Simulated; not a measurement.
# F6K2Ir, PBE: a self-consistent calculation at fixed positions

Program: an electronic-structure code (development build), plane waves with its own PAW datasets. The cell is strained, with displaced atoms. It was generated, and needn't be a real material.

## Input

Lengths are in Å, energies in eV and positions fractional. Keys for the starting density, mixing and convergence are left out.

```yaml
crystal:
  lattice:
    - [5.89946, 0.00104, -0.005916]
    - [-2.94883, 5.095924, 0.019268]
    - [-0.004752, 0.015131, 4.727017]
  atoms:
    - { symbol: F, position: [0.162097, 0.829403, 0.23743] }
    - { symbol: F, position: [0.163815, 0.327479, 0.2176] }
    - { symbol: F, position: [0.676775, 0.836985, 0.213344] }
    - { symbol: F, position: [0.846124, 0.16744, 0.769979] }
    - { symbol: F, position: [0.318041, 0.163098, 0.771998] }
    - { symbol: F, position: [0.838254, 0.675988, 0.76559] }
    - { symbol: K, position: [0.325035, 0.668555, 0.715739] }
    - { symbol: K, position: [0.660637, 0.333924, 0.289858] }
    - { symbol: Ir, position: [0.003958, 0.006122, 0.995362] }
kpoints:
  mp_grid: { grid: [4, 4, 4], shift: [0.5, 0.0, 0.5] }
magnetization:
  spin_polarized: false
scf:
  occupations: { method: fermi_dirac }
  lower_state_search: "off"
hamiltonian:
  pseudopotentials: { kind: paw }
  xc: pbe
basis:
  ecutwfc: 420
```

## Result

- Free energy: -19864.1062 eV per cell, -2207.1229 eV per atom (its zero depends on the PAW datasets)
- Energy extrapolated to zero smearing: -19863.9801 eV per cell
- Valence electrons: 77
- k-points at the start of the run: 32
- Spin: not polarised

Electrons near each atom are the smooth valence density's integral over a sphere (radii in Å: F 0.96, K 1.40, Ir 1.40). The spheres may overlap, only waves up to 11 Å⁻¹ are summed, and the values aren't ionic charges.

| Atom | Electrons |
|---|---|
| F 1 | 6.67 |
| F 2 | 6.70 |
| F 3 | 6.70 |
| F 4 | 6.70 |
| F 5 | 6.72 |
| F 6 | 6.68 |
| K 7 | 7.80 |
| K 8 | 7.80 |
| Ir 9 | 16.35 |

Long-wave Fourier components of the smooth valence density, as the integral over the cell of the density times exp(-iG·r), in electrons:

| h k l | d, Å | Re | Im |
|---|---|---|---|
| 1 0 0 | 5.107 | 15.0 | -0.97 |
| 1 -1 0 | 5.105 | 14.3 | 0.15 |
| 0 1 0 | 5.096 | 13.7 | -0.29 |
| 0 0 1 | 4.727 | 15.5 | 0.59 |
| 1 -1 -1 | 3.477 | 14.1 | 1.15 |
| 0 1 1 | 3.477 | 13.2 | -0.02 |
| 1 0 1 | 3.471 | 13.2 | 0.97 |
| 1 0 -1 | 3.466 | 12.5 | -1.44 |
| 1 -1 1 | 3.460 | 13.4 | 2.12 |
| 0 1 -1 | 3.455 | 12.9 | -1.12 |
| 2 -1 0 | 2.950 | 8.77 | 1.15 |
| 1 1 0 | 2.945 | 8.67 | -0.40 |
| 1 -2 0 | 2.944 | 8.62 | 1.62 |
| 2 0 0 | 2.553 | -10.9 | -0.75 |

This state isn't known to be the ground state.
